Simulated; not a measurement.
# Li3GdBi2, PBE: a self-consistent calculation at fixed positions

Program: an electronic-structure code (development build), plane waves with its own PAW datasets. The cell is strained, with displaced atoms. It was generated, and needn't be a real material.

## Input

Lengths are in Å, energies in eV and positions fractional. Keys for the starting density, mixing and convergence are left out.

```yaml
crystal:
  lattice:
    - [4.511593, -0.001151, -0.002707]
    - [-2.256793, 3.903847, 0.000799]
    - [-0.004294, -0.001016, 7.165369]
  atoms:
    - { symbol: Li, position: [0.366373, 0.695403, 0.670642] }
    - { symbol: Li, position: [0.697347, 0.420839, 0.34636] }
    - { symbol: Li, position: [0.981588, 0.050206, 0.521515] }
    - { symbol: Gd, position: [0.01985, 0.03489, 0.032231] }
    - { symbol: Bi, position: [0.213539, 0.676772, 0.229431] }
    - { symbol: Bi, position: [0.572073, 0.327014, 0.768044] }
kpoints:
  mp_grid: { grid: [5, 5, 3], shift: [0.0, 0.5, 0.5] }
magnetization:
  spin_polarized: false
scf:
  occupations: { method: fermi_dirac }
  lower_state_search: "off"
hamiltonian:
  pseudopotentials: { kind: paw }
  xc: pbe
basis:
  ecutwfc: 420
```

## Result

- Free energy: -34733.8594 eV per cell, -5788.9766 eV per atom (its zero depends on the PAW datasets)
- Energy extrapolated to zero smearing: -34733.4323 eV per cell
- Valence electrons: 57
- k-points at the start of the run: 38
- Spin: not polarised

Electrons near each atom are the smooth valence density's integral over a sphere (radii in Å: Li 1.40, Gd 1.40, Bi 1.40). The spheres may overlap, only waves up to 11 Å⁻¹ are summed, and the values aren't ionic charges.

| Atom | Electrons |
|---|---|
| Li 1 | 2.98 |
| Li 2 | 3.15 |
| Li 3 | 2.60 |
| Gd 4 | 16.05 |
| Bi 5 | 13.23 |
| Bi 6 | 13.10 |

Long-wave Fourier components of the smooth valence density, as its integral over the cell times exp(-iG·r), in electrons:

| h k l | d, Å | Re | Im |
|---|---|---|---|
| 0 0 1 | 7.165 | 13.5 | -2.68 |
| 1 -1 0 | 3.907 | 3.70 | -5.98 |
| 1 0 0 | 3.905 | 5.82 | -6.36 |
| 0 1 0 | 3.903 | 2.62 | -2.33 |
| 0 0 2 | 3.583 | -7.21 | -5.40 |
| 1 -1 -1 | 3.432 | 1.16 | -6.62 |
| 1 0 -1 | 3.431 | 19.9 | 10.2 |
| 1 -1 1 | 3.429 | 17.1 | 6.16 |
| 0 1 -1 | 3.428 | -3.52 | -0.70 |
| 1 0 1 | 3.427 | -0.42 | -15.6 |
| 0 1 1 | 3.427 | 22.8 | -3.46 |
| 1 -1 -2 | 2.642 | 11.5 | 8.26 |
| 1 0 -2 | 2.642 | 20.7 | 8.19 |
| 0 1 -2 | 2.640 | 12.6 | 1.90 |

This state isn't known to be the ground state.
